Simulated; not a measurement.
# PtTm, PBE: a self-consistent calculation at fixed positions

Program: an electronic-structure code (development build), plane waves with its own PAW datasets. The cell is a known structure type with other elements put in, at an estimated volume. It was generated, and needn't be a real material.

## Input

Lengths are in Å, energies in eV and positions fractional. Keys for the starting density, mixing and convergence are left out.

```yaml
crystal:
  lattice:
    - [0.0, 2.60514889, 2.60514889]
    - [2.60514889, 0.0, 2.60514889]
    - [2.60514889, 2.60514889, 0.0]
  atoms:
    - { symbol: Pt, position: [0.5, 0.5, 0.5] }
    - { symbol: Tm, position: [0.0, 0.0, 0.0], spin: 2, spin_axis: [1.0, 0.0, 0.0] }
kpoints:
  mp_grid: { grid: [6, 6, 6], shift: [0.0, 0.0, 0.0] }
magnetization:
  noncollinear: true
  spin_orbit: false
  spin_spiral: { q: [-0.054, 0.205, -0.108] }
scf:
  occupations: { method: fermi_dirac, width: 0.0674 }
hamiltonian:
  pseudopotentials: { kind: paw }
  xc: pbe
basis:
  ecutwfc: 420
```

## Result

- Free energy: -25435.0954 eV per cell, -12717.5477 eV per atom (its zero depends on the PAW datasets)
- Energy extrapolated to zero smearing: -25435.0392 eV per cell
- Valence electrons: 41
- k-points at the start of the run: 112
- Spin: spinor wavefunctions

Electrons near each atom are the smooth valence density's integral over a sphere (radii in Å: Pt 1.40, Tm 1.40). The spheres may overlap, only waves up to 11 Å⁻¹ are summed, and the values aren't ionic charges. The spin moments are the program's own, under a smooth weight round each atom that overlaps its neighbours', so an atom can show some of a neighbour's spin and they needn't add up to the total. Each is in the spiral's frame at its atom.

| Atom | Electrons | Spin moment (x, y, z), μB |
|---|---|---|
| Pt 1 | 17.35 | 0.02, 0.00, 0.00 |
| Tm 2 | 21.51 | 1.44, 0.00, 0.00 |

Long-wave Fourier components of the smooth valence density, as its integral over the cell times exp(-iG·r), in electrons:

| h k l | d, Å | Re | Im |
|---|---|---|---|
| 0 0 1 | 3.008 | 4.84 | 0.00 |
| 0 1 0 | 3.008 | 4.84 | 0.00 |
| 1 0 0 | 3.008 | 4.84 | 0.00 |
| 1 1 1 | 3.008 | 4.84 | 0.00 |
| 0 1 1 | 2.605 | 23.8 | 0.00 |
| 1 0 1 | 2.605 | 23.8 | 0.00 |
| 1 1 0 | 2.605 | 23.8 | 0.00 |
| 0 1 -1 | 1.842 | 16.0 | 0.00 |
| 1 0 -1 | 1.842 | 16.0 | 0.00 |
| 1 1 2 | 1.842 | 16.0 | 0.00 |
| 1 2 1 | 1.842 | 16.0 | 0.00 |
| 1 -1 0 | 1.842 | 16.0 | 0.00 |
| 2 1 1 | 1.842 | 16.0 | 0.00 |
| 1 1 -1 | 1.571 | 4.90 | 0.00 |

This state isn't known to be the ground state. An open f shell has many self-consistent states, and a run often ends in a higher one.
